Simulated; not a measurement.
# CSn3, r2SCAN: a self-consistent calculation at fixed positions

Program: an electronic-structure code (development build), plane waves with its own PAW datasets. The cell is a known structure type with other elements put in, at an estimated volume. It was generated, and needn't be a real material.

## Input

Lengths are in Å, energies in eV and positions fractional. Keys for the starting density, mixing and convergence are left out.

```yaml
crystal:
  lattice:
    - [4.344643, 0.0, 0.0]
    - [0.0, 4.344643, 0.0]
    - [0.0, 0.0, 4.344643]
  atoms:
    - { symbol: C, position: [0.0, 0.0, 0.0] }
    - { symbol: Sn, position: [0.0, 0.5, 0.5] }
    - { symbol: Sn, position: [0.5, 0.0, 0.5] }
    - { symbol: Sn, position: [0.5, 0.5, 0.0] }
kpoints:
  mp_grid: { grid: [4, 4, 4], shift: [0.5, 0.5, 0.5] }
magnetization:
  spin_polarized: false
scf:
  occupations: { method: fermi_dirac }
  lower_state_search: "off"
hamiltonian:
  pseudopotentials: { kind: paw }
  xc: r2scan
basis:
  ecutwfc: 500
```

## Result

- Free energy: -18361.3025 eV per cell, -4590.3256 eV per atom (its zero depends on the PAW datasets)
- Energy extrapolated to zero smearing: -18361.2628 eV per cell
- Valence electrons: 46
- k-points at the start of the run: 4
- Spin: not polarised

Electrons near each atom are the smooth valence density's integral over a sphere (radii in Å: C 1.06, Sn 1.40). The spheres may overlap, only waves up to 11 Å⁻¹ are summed, and the values aren't ionic charges.

| Atom | Electrons |
|---|---|
| C 1 | 3.12 |
| Sn 2 | 12.22 |
| Sn 3 | 12.22 |
| Sn 4 | 12.22 |

Long-wave Fourier components of the smooth valence density, as its integral over the cell times exp(-iG·r), in electrons:

| h k l | d, Å | Re | Im |
|---|---|---|---|
| 0 0 1 | 4.345 | -7.34 | 0.00 |
| 0 1 0 | 4.345 | -7.34 | 0.00 |
| 1 0 0 | 4.345 | -7.34 | 0.00 |
| 0 1 1 | 3.072 | -5.93 | 0.00 |
| 0 1 -1 | 3.072 | -5.93 | 0.00 |
| 1 0 1 | 3.072 | -5.93 | 0.00 |
| 1 0 -1 | 3.072 | -5.93 | 0.00 |
| 1 1 0 | 3.072 | -5.93 | 0.00 |
| 1 -1 0 | 3.072 | -5.93 | 0.00 |
| 1 1 1 | 2.508 | 22.3 | 0.00 |
| 1 1 -1 | 2.508 | 22.3 | 0.00 |
| 1 -1 1 | 2.508 | 22.3 | 0.00 |
| 1 -1 -1 | 2.508 | 22.3 | 0.00 |
| 0 0 2 | 2.172 | 18.6 | 0.00 |

This state isn't known to be the ground state.
